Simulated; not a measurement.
# Mg3N3BGa2Rh2, r2SCAN: a self-consistent calculation at fixed positions

Program: an electronic-structure code (development build), plane waves with its own PAW datasets. The cell is a stack of two films. It was generated, and needn't be a real material.

## Input

Lengths are in Å, energies in eV and positions fractional. Keys for the starting density, mixing and convergence are left out.

```yaml
crystal:
  lattice:
    - [3.064703, 0.018918, -0.004034]
    - [0.019043, 3.072375, -0.005229]
    - [-0.019247, -0.024789, 15.072896]
  atoms:
    - { symbol: Mg, position: [0.692818, 0.042495, 0.319061] }
    - { symbol: Mg, position: [0.250957, 0.64896, 0.460657] }
    - { symbol: Mg, position: [0.197401, 0.638062, 0.162283] }
    - { symbol: "N", position: [0.174139, 0.629928, 0.323011] }
    - { symbol: "N", position: [0.671202, 0.121305, 0.503586] }
    - { symbol: "N", position: [0.764908, 0.183509, 0.135726] }
    - { symbol: B, position: [0.632714, 0.089827, 0.05154] }
    - { symbol: Ga, position: [0.147841, 0.430873, 0.715788] }
    - { symbol: Ga, position: [0.200779, 0.485068, 0.918879] }
    - { symbol: Rh, position: [0.655928, 0.970763, 0.618134] }
    - { symbol: Rh, position: [0.713899, 0.967634, 0.816413] }
kpoints:
  mp_grid: { grid: [6, 6, 2], shift: [0.5, 0.0, 0.0] }
magnetization:
  spin_polarized: false
scf:
  occupations: { method: fermi_dirac }
  lower_state_search: "off"
hamiltonian:
  pseudopotentials: { kind: paw }
  xc: r2scan
basis:
  ecutwfc: 500
```

## Result

- Free energy: -27504.4190 eV per cell, -2500.4017 eV per atom (its zero depends on the PAW datasets)
- Energy extrapolated to zero smearing: -27504.3185 eV per cell
- Valence electrons: 108
- k-points at the start of the run: 36
- Spin: not polarised

Electrons near each atom are the smooth valence density's integral over a sphere (radii in Å: Mg 1.40, N 1.02, B 1.15, Ga 1.40, Rh 1.40). The spheres may overlap, only waves up to 11 Å⁻¹ are summed, and the values aren't ionic charges.

| Atom | Electrons |
|---|---|
| Mg 1 | 9.54 |
| Mg 2 | 9.45 |
| Mg 3 | 9.37 |
| N 4 | 4.89 |
| N 5 | 4.99 |
| N 6 | 5.21 |
| B 7 | 3.24 |
| Ga 8 | 12.33 |
| Ga 9 | 11.94 |
| Rh 10 | 16.68 |
| Rh 11 | 16.38 |

Long-wave Fourier components of the smooth valence density, as its integral over the cell times exp(-iG·r), in electrons:

| h k l | d, Å | Re | Im |
|---|---|---|---|
| 0 0 1 | 15.073 | -6.74 | 16.6 |
| 0 0 2 | 7.536 | -12.6 | 1.88 |
| 0 0 3 | 5.024 | -6.56 | 1.74 |
| 0 0 4 | 3.768 | -13.6 | 2.16 |
| 0 1 0 | 3.072 | 4.62 | 5.07 |
| 1 0 0 | 3.064 | -1.03 | 0.75 |
| 0 0 5 | 3.015 | -10.4 | 6.80 |
| 0 1 -1 | 3.012 | -15.1 | -7.87 |
| 0 1 1 | 3.008 | -5.24 | -0.10 |
| 1 0 -1 | 3.005 | 12.9 | -5.34 |
| 1 0 1 | 3.002 | 1.58 | -6.83 |
| 0 1 -2 | 2.848 | -2.04 | 4.94 |
| 0 1 2 | 2.842 | -7.36 | -1.82 |
| 1 0 -2 | 2.841 | -9.19 | -7.95 |

This state isn't known to be the ground state.
